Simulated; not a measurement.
# B2Ir3Er, PBE: a self-consistent calculation at fixed positions

Program: an electronic-structure code (development build), plane waves with its own PAW datasets. The cell is a slab in vacuum. It was generated, and needn't be a real material.

## Input

Lengths are in Å, energies in eV and positions fractional. Keys for the starting density, mixing and convergence are left out.

```yaml
crystal:
  lattice:
    - [3.121746, 0.0, 0.0]
    - [0.091594, 5.39692, 0.0]
    - [0.0, 0.0, 14.436628]
  atoms:
    - { symbol: B, position: [0.001647, 0.819111, 0.293075] }
    - { symbol: B, position: [0.003852, 0.734285, 0.093683] }
    - { symbol: Ir, position: [0.464089, 0.545208, 0.06016] }
    - { symbol: Ir, position: [0.522797, 0.058641, 0.019941] }
    - { symbol: Ir, position: [0.510451, 0.789093, 0.192158] }
    - { symbol: Er, position: [0.015824, 0.285553, 0.200707] }
kpoints:
  mp_grid: { grid: [6, 4, 1], shift: [0.0, 0.5, 0.0] }
magnetization:
  spin_polarized: false
scf:
  occupations: { method: fermi_dirac }
  lower_state_search: "off"
hamiltonian:
  pseudopotentials: { kind: paw }
  xc: pbe
basis:
  ecutwfc: 420
```

## Result

- Free energy: -48198.9486 eV per cell, -8033.1581 eV per atom (its zero depends on the PAW datasets)
- Energy extrapolated to zero smearing: -48198.6063 eV per cell
- Valence electrons: 79
- k-points at the start of the run: 12
- Spin: not polarised

Electrons near each atom are the smooth valence density's integral over a sphere (radii in Å: B 1.15, Ir 1.40, Er 1.40). The spheres may overlap, only waves up to 11 Å⁻¹ are summed, and the values aren't ionic charges.

| Atom | Electrons |
|---|---|
| B 1 | 2.53 |
| B 2 | 3.77 |
| Ir 3 | 16.61 |
| Ir 4 | 15.63 |
| Ir 5 | 16.54 |
| Er 6 | 20.08 |

Long-wave Fourier components of the smooth valence density, as its integral over the cell times exp(-iG·r), in electrons:

| h k l | d, Å | Re | Im |
|---|---|---|---|
| 0 0 1 | 14.437 | 45.9 | -48.5 |
| 0 0 2 | 7.218 | -2.99 | -37.4 |
| 0 1 0 | 5.397 | -0.30 | -1.22 |
| 0 1 1 | 5.055 | -0.52 | 2.38 |
| 0 1 -1 | 5.055 | 0.44 | -4.02 |
| 0 0 3 | 4.812 | -7.26 | -0.88 |
| 0 1 2 | 4.322 | 3.23 | 8.08 |
| 0 1 -2 | 4.322 | 2.08 | -4.59 |
| 0 0 4 | 3.609 | 16.9 | 6.94 |
| 0 1 3 | 3.592 | 12.5 | 6.94 |
| 0 1 -3 | 3.592 | 0.24 | -4.87 |
| 1 0 0 | 3.121 | -12.8 | -1.73 |
| 1 0 1 | 3.051 | -18.6 | -2.48 |
| 1 0 -1 | 3.051 | -15.7 | 0.58 |

This state isn't known to be the ground state.
